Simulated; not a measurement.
# Ba2Ti2O6, r2SCAN: a self-consistent calculation at fixed positions

Program: an electronic-structure code (development build), plane waves with its own PAW datasets. The cell matches entry 9016638 of the Crystallography Open Database, at 1.027 times its volume per atom.

## Input

Lengths are in Å, energies in eV and positions fractional. Keys for the starting density, mixing and convergence are left out.

```yaml
crystal:
  lattice:
    - [-4.0233514, 0.0, 0.0]
    - [0.0, -5.72626812, 5.74140337]
    - [0.0, 2.86313406, 2.87070168]
  atoms:
    - { symbol: Ba, position: [0.0, 0.0, 0.0] }
    - { symbol: Ba, position: [0.0, 0.5, 0.0] }
    - { symbol: Ti, position: [0.5, 0.25845, 0.5169] }
    - { symbol: Ti, position: [0.5, 0.75845, 0.5169] }
    - { symbol: O, position: [0.0, 0.2005, 0.401] }
    - { symbol: O, position: [0.0, 0.7005, 0.401] }
    - { symbol: O, position: [0.5, 0.4963, 0.5046] }
    - { symbol: O, position: [0.5, 0.9963, 0.5046] }
    - { symbol: O, position: [0.5, 0.2523, 0.9926] }
    - { symbol: O, position: [0.5, 0.7523, 0.9926] }
kpoints:
  mp_grid: { grid: [5, 3, 5], shift: [0.0, 0.0, 0.0] }
magnetization:
  spin_polarized: false
scf:
  occupations: { method: fermi_dirac }
hamiltonian:
  pseudopotentials: { kind: paw }
  xc: r2scan
basis:
  ecutwfc: 500
```

## Result

- Free energy: -20365.4442 eV per cell, -2036.5444 eV per atom (its zero depends on the PAW datasets)
- Energy extrapolated to zero smearing: -20365.4442 eV per cell
- Valence electrons: 80
- k-points at the start of the run: 24
- Spin: not polarised

Electrons near each atom are the smooth valence density's integral over a sphere (radii in Å: Ba 1.40, Ti 1.40, O 0.95). The spheres may overlap, only waves up to 11 Å⁻¹ are summed, and the values aren't ionic charges.

| Atom | Electrons |
|---|---|
| Ba 1 | 7.50 |
| Ba 2 | 7.50 |
| Ti 3 | 11.38 |
| Ti 4 | 11.38 |
| O 5 | 5.71 |
| O 6 | 5.71 |
| O 7 | 5.71 |
| O 8 | 5.71 |
| O 9 | 5.71 |
| O 10 | 5.71 |

Long-wave Fourier components of the smooth valence density, as its integral over the cell times exp(-iG·r), in electrons:

| h k l | d, Å | Re | Im |
|---|---|---|---|
| 0 2 0 | 4.054 | -14.9 | -3.45 |
| 0 0 1 | 4.054 | -14.9 | -3.45 |
| 1 0 0 | 4.023 | -17.0 | 0.00 |
| 0 2 1 | 2.871 | 4.95 | 5.16 |
| 0 2 -1 | 2.863 | 11.2 | 0.00 |
| 1 2 0 | 2.856 | 12.7 | -7.29 |
| 1 -2 0 | 2.856 | 12.7 | 7.29 |
| 1 0 1 | 2.856 | 12.7 | -7.29 |
| 1 0 -1 | 2.856 | 12.7 | 7.29 |
| 1 2 1 | 2.337 | 9.71 | 9.82 |
| 1 -2 -1 | 2.337 | 9.71 | -9.82 |
| 1 2 -1 | 2.333 | 14.3 | 0.00 |
| 1 -2 1 | 2.333 | 14.3 | 0.00 |
| 0 4 0 | 2.027 | 25.8 | 4.15 |

This state isn't known to be the ground state.
